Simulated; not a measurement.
# Sn4Pd4Ce4, r2SCAN: a self-consistent calculation at fixed positions

Program: an electronic-structure code (development build), plane waves with its own PAW datasets. The cell is strained, with displaced atoms. It was generated, and needn't be a real material.

## Input

Lengths are in Å, energies in eV and positions fractional. Keys for the starting density, mixing and convergence are left out.

```yaml
crystal:
  lattice:
    - [7.545375, -0.24923, 0.033416]
    - [-0.1555, 4.582532, 0.013352]
    - [0.035379, 0.022658, 7.6532]
  atoms:
    - { symbol: Sn, position: [0.326374, 0.256638, 0.392548] }
    - { symbol: Sn, position: [0.189733, 0.749593, 0.912702] }
    - { symbol: Sn, position: [0.758628, 0.255994, 0.074449] }
    - { symbol: Sn, position: [0.692786, 0.776234, 0.567023] }
    - { symbol: Pd, position: [0.225314, 0.264105, 0.08867] }
    - { symbol: Pd, position: [0.284797, 0.790874, 0.577665] }
    - { symbol: Pd, position: [0.70619, 0.292797, 0.403412] }
    - { symbol: Pd, position: [0.78522, 0.771117, 0.934386] }
    - { symbol: Ce, position: [0.994097, 0.257184, 0.725887] }
    - { symbol: Ce, position: [0.491878, 0.748556, 0.196643] }
    - { symbol: Ce, position: [0.497685, 0.254562, 0.760254] }
    - { symbol: Ce, position: [0.027945, 0.755653, 0.292245] }
kpoints:
  mp_grid: { grid: [3, 4, 3], shift: [0.5, 0.0, 0.5] }
magnetization:
  spin_polarized: false
scf:
  occupations: { method: gaussian, width: 0.0394 }
  lower_state_search: standard
hamiltonian:
  pseudopotentials: { kind: paw }
  xc: r2scan
basis:
  ecutwfc: 500
```

## Result

- Free energy: -78464.7714 eV per cell, -6538.7310 eV per atom (its zero depends on the PAW datasets)
- Energy extrapolated to zero smearing: -78464.7706 eV per cell
- Valence electrons: 176
- k-points at the start of the run: 19
- Spin: not polarised

Electrons near each atom are the smooth valence density's integral over a sphere (radii in Å: Sn 1.40, Pd 1.40, Ce 1.40). The spheres may overlap, only waves up to 11 Å⁻¹ are summed, and the values aren't ionic charges.

| Atom | Electrons |
|---|---|
| Sn 1 | 12.68 |
| Sn 2 | 12.58 |
| Sn 3 | 12.63 |
| Sn 4 | 12.53 |
| Pd 5 | 17.56 |
| Pd 6 | 17.50 |
| Pd 7 | 17.54 |
| Pd 8 | 17.50 |
| Ce 9 | 9.30 |
| Ce 10 | 9.41 |
| Ce 11 | 9.35 |
| Ce 12 | 9.29 |

Long-wave Fourier components of the smooth valence density, as its integral over the cell times exp(-iG·r), in electrons:

| h k l | d, Å | Re | Im |
|---|---|---|---|
| 0 0 1 | 7.653 | 1.50 | -4.94 |
| 1 0 0 | 7.532 | -7.05 | -0.95 |
| 1 0 1 | 5.394 | 16.3 | 5.91 |
| 1 0 -1 | 5.343 | 17.5 | -2.99 |
| 0 1 0 | 4.575 | 1.01 | -0.10 |
| 1 -1 0 | 4.032 | -1.56 | -8.45 |
| 0 1 1 | 3.938 | -22.3 | 5.06 |
| 0 1 -1 | 3.916 | 20.2 | -6.21 |
| 0 0 2 | 3.826 | 23.9 | 0.48 |
| 1 1 0 | 3.799 | 1.88 | 3.29 |
| 2 0 0 | 3.766 | -54.1 | -4.67 |
| 1 -1 -1 | 3.568 | 18.1 | 8.68 |
| 1 -1 1 | 3.566 | 10.1 | 3.15 |
| 1 0 2 | 3.424 | -14.4 | 10.8 |

This state isn't known to be the ground state.
